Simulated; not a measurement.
# Cl2Ag5S4P, LDA: a self-consistent calculation at fixed positions

Program: an electronic-structure code (development build), plane waves with its own PAW datasets. The cell is a slab in vacuum. It was generated, and needn't be a real material.

## Input

Lengths are in Å, energies in eV and positions fractional. Keys for the starting density, mixing and convergence are left out.

```yaml
crystal:
  lattice:
    - [7.188912, 0.0, 0.0]
    - [-0.045719, 6.030672, 0.0]
    - [0.0, 0.0, 21.60811759]
  atoms:
    - { symbol: Cl, position: [0.508065, 0.684047, 0.57651053] }
    - { symbol: Cl, position: [0.497169, 0.171087, 0.49857285] }
    - { symbol: Ag, position: [0.781433, 0.948142, 0.505846] }
    - { symbol: Ag, position: [0.227143, 0.456842, 0.57081964] }
    - { symbol: Ag, position: [0.24034, 0.920084, 0.51110698] }
    - { symbol: Ag, position: [0.776396, 0.423633, 0.56689393] }
    - { symbol: S, position: [0.020645, 0.323324, 0.48162577] }
    - { symbol: S, position: [0.991321, 0.835127, 0.59466812] }
    - { symbol: Ag, position: [0.496641, 0.458617, 0.41026832] }
    - { symbol: S, position: [0.756647, 0.717985, 0.41215657] }
    - { symbol: S, position: [0.219742, 0.729847, 0.42429366] }
    - { symbol: P, position: [0.989029, 0.537871, 0.40533188] }
kpoints:
  mp_grid: { grid: [3, 3, 1], shift: [0.0, 0.5, 0.0] }
magnetization:
  spin_polarized: false
scf:
  occupations: { method: fermi_dirac }
hamiltonian:
  pseudopotentials: { kind: paw }
  xc: lda
basis:
  ecutwfc: 420
```

## Result

- Free energy: -43581.0243 eV per cell, -3631.7520 eV per atom (its zero depends on the PAW datasets)
- Energy extrapolated to zero smearing: -43580.9395 eV per cell
- Valence electrons: 138
- k-points at the start of the run: 5
- Spin: not polarised

Electrons near each atom are the smooth valence density's integral over a sphere (radii in Å: Cl 1.28, Ag 1.40, S 1.32, P 1.39). The spheres may overlap, only waves up to 11 Å⁻¹ are summed, and the values aren't ionic charges.

| Atom | Electrons |
|---|---|
| Cl 1 | 6.20 |
| Cl 2 | 6.25 |
| Ag 3 | 18.05 |
| Ag 4 | 17.93 |
| Ag 5 | 18.22 |
| Ag 6 | 17.88 |
| S 7 | 5.35 |
| S 8 | 5.03 |
| Ag 9 | 17.97 |
| S 10 | 5.50 |
| S 11 | 5.56 |
| P 12 | 5.12 |

Long-wave Fourier components of the smooth valence density, as its integral over the cell times exp(-iG·r), in electrons:

| h k l | d, Å | Re | Im |
|---|---|---|---|
| 0 0 1 | 21.608 | -126 | 4.98 |
| 0 0 2 | 10.804 | 93.5 | -10.7 |
| 0 0 3 | 7.203 | -52.1 | 16.9 |
| 1 0 0 | 7.189 | -4.31 | -0.54 |
| 1 0 1 | 6.821 | 4.16 | 8.96 |
| 1 0 -1 | 6.821 | 2.28 | -7.77 |
| 0 1 0 | 6.031 | -21.2 | 7.71 |
| 1 0 2 | 5.985 | -1.63 | -14.5 |
| 1 0 -2 | 5.985 | 1.18 | 13.2 |
| 0 1 1 | 5.809 | 16.8 | -6.02 |
| 0 1 -1 | 5.809 | 13.3 | -7.10 |
| 0 0 4 | 5.402 | 14.2 | -22.4 |
| 0 1 2 | 5.266 | -1.79 | 4.36 |
| 0 1 -2 | 5.266 | 4.66 | 3.36 |

This state isn't known to be the ground state.
